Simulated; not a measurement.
# Pb2Yb, RPBE: a self-consistent calculation at fixed positions

Program: an electronic-structure code (development build), plane waves with its own PAW datasets. The cell is a known structure type with other elements put in, then strained and with its atoms displaced. It was generated, and needn't be a real material.

## Input

Lengths are in Å, energies in eV and positions fractional. Keys for the starting density, mixing and convergence are left out.

```yaml
crystal:
  lattice:
    - [2.551476, 4.434804, 0.019676]
    - [-2.509648, 4.410654, 0.034421]
    - [-0.010643, 0.022545, 3.69698]
  atoms:
    - { symbol: Pb, position: [0.272792, 0.328186, 0.471297] }
    - { symbol: Pb, position: [0.667555, 0.607404, 0.504634] }
    - { symbol: Yb, position: [0.003067, 0.990014, 0.067163] }
kpoints:
  mp_grid: { grid: [4, 4, 5], shift: [0.5, 0.0, 0.0] }
magnetization:
  spin_polarized: false
scf:
  occupations: { method: fermi_dirac, width: 0.0394 }
  lower_state_search: "off"
hamiltonian:
  pseudopotentials: { kind: paw }
  xc: rpbe
basis:
  ecutwfc: 420
```

## Result

- Free energy: -37650.1930 eV per cell, -12550.0643 eV per atom (its zero depends on the PAW datasets)
- Energy extrapolated to zero smearing: -37650.1864 eV per cell
- Valence electrons: 52
- k-points at the start of the run: 40
- Spin: not polarised

Electrons near each atom are the smooth valence density's integral over a sphere (radii in Å: Pb 1.40, Yb 1.40). The spheres may overlap, only waves up to 11 Å⁻¹ are summed, and the values aren't ionic charges.

| Atom | Electrons |
|---|---|
| Pb 1 | 12.22 |
| Pb 2 | 12.21 |
| Yb 3 | 22.04 |

Long-wave Fourier components of the smooth valence density, as its integral over the cell times exp(-iG·r), in electrons:

| h k l | d, Å | Re | Im |
|---|---|---|---|
| 1 1 0 | 4.422 | 9.77 | -3.22 |
| 1 0 0 | 4.411 | 13.1 | -1.63 |
| 0 1 0 | 4.375 | 6.78 | -1.40 |
| 0 0 1 | 3.697 | -1.32 | -8.86 |
| 1 1 1 | 2.853 | 22.4 | -2.06 |
| 0 1 1 | 2.839 | 22.4 | -3.46 |
| 1 0 1 | 2.835 | 17.4 | -5.98 |
| 1 0 -1 | 2.832 | 20.5 | 6.89 |
| 1 1 -1 | 2.819 | 19.8 | 8.94 |
| 0 1 -1 | 2.808 | 23.8 | 8.61 |
| 2 1 0 | 2.558 | 25.0 | 6.95 |
| 1 2 0 | 2.537 | 24.7 | 8.30 |
| 1 -1 0 | 2.530 | 26.1 | -1.37 |
| 2 2 0 | 2.211 | 9.89 | -2.08 |

This state isn't known to be the ground state.
